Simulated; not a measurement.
# Cl4Be2, a composed functional: a self-consistent calculation at fixed positions

Program: an electronic-structure code (development build), plane waves with its own PAW datasets. The cell is a known structure type with other elements put in, then strained and with its atoms displaced. It was generated, and needn't be a real material.

## Input

Lengths are in Å, energies in eV and positions fractional. Keys for the starting density, mixing and convergence are left out.

```yaml
crystal:
  lattice:
    - [0.058122, 0.023792, 5.263625]
    - [5.173323, -0.031419, 0.058394]
    - [2.52825, 5.077833, -2.580285]
  atoms:
    - { symbol: Cl, position: [0.123616, 0.101987, 0.219603] }
    - { symbol: Cl, position: [0.914392, 0.883008, 0.772682] }
    - { symbol: Cl, position: [0.3682, 0.309394, 0.767886] }
    - { symbol: Cl, position: [0.629143, 0.660583, 0.223803] }
    - { symbol: Be, position: [0.261909, 0.990226, 0.019099] }
    - { symbol: Be, position: [0.742072, 0.00376, 0.986305] }
kpoints:
  mp_grid: { grid: [4, 4, 4], shift: [0.0, 0.5, 0.5] }
magnetization:
  spin_polarized: false
scf:
  occupations: { method: fermi_dirac }
  lower_state_search: "off"
hamiltonian:
  pseudopotentials: { kind: paw }
  xc:
    exchange: { pbe: { weight: 1.0, kappa: 0.552, mu: 0.2626 } }
    correlation: pbe
basis:
  ecutwfc: 420
```

## Result

- Free energy: -4531.8766 eV per cell, -755.3128 eV per atom (its zero depends on the PAW datasets)
- Energy extrapolated to zero smearing: -4531.8766 eV per cell
- Valence electrons: 32
- k-points at the start of the run: 32
- Spin: not polarised

Electrons near each atom are the smooth valence density's integral over a sphere (radii in Å: Cl 1.28, Be 1.31). The spheres may overlap, only waves up to 11 Å⁻¹ are summed, and the values aren't ionic charges.

| Atom | Electrons |
|---|---|
| Cl 1 | 6.29 |
| Cl 2 | 6.25 |
| Cl 3 | 6.28 |
| Cl 4 | 6.26 |
| Be 5 | 2.56 |
| Be 6 | 2.18 |

Long-wave Fourier components of the smooth valence density, as its integral over the cell times exp(-iG·r), in electrons:

| h k l | d, Å | Re | Im |
|---|---|---|---|
| 0 0 1 | 5.105 | 5.72 | 0.08 |
| 1 0 0 | 4.695 | 0.97 | -1.07 |
| 1 0 -1 | 4.660 | -0.87 | -1.00 |
| 0 1 0 | 4.636 | 5.49 | 0.02 |
| 0 1 1 | 4.592 | 5.38 | 0.69 |
| 1 1 0 | 3.731 | -1.12 | -0.50 |
| 1 -1 -1 | 3.648 | -0.08 | -0.12 |
| 1 1 -1 | 3.015 | 13.2 | -0.24 |
| 1 1 1 | 3.009 | -13.4 | -0.59 |
| 1 -1 0 | 2.989 | 13.5 | -1.78 |
| 1 -1 -2 | 2.948 | -13.0 | 2.31 |
| 1 0 1 | 2.870 | 0.90 | 0.36 |
| 0 1 -1 | 2.859 | -0.55 | -0.29 |
| 1 0 -2 | 2.846 | -0.42 | 0.44 |

This state isn't known to be the ground state.
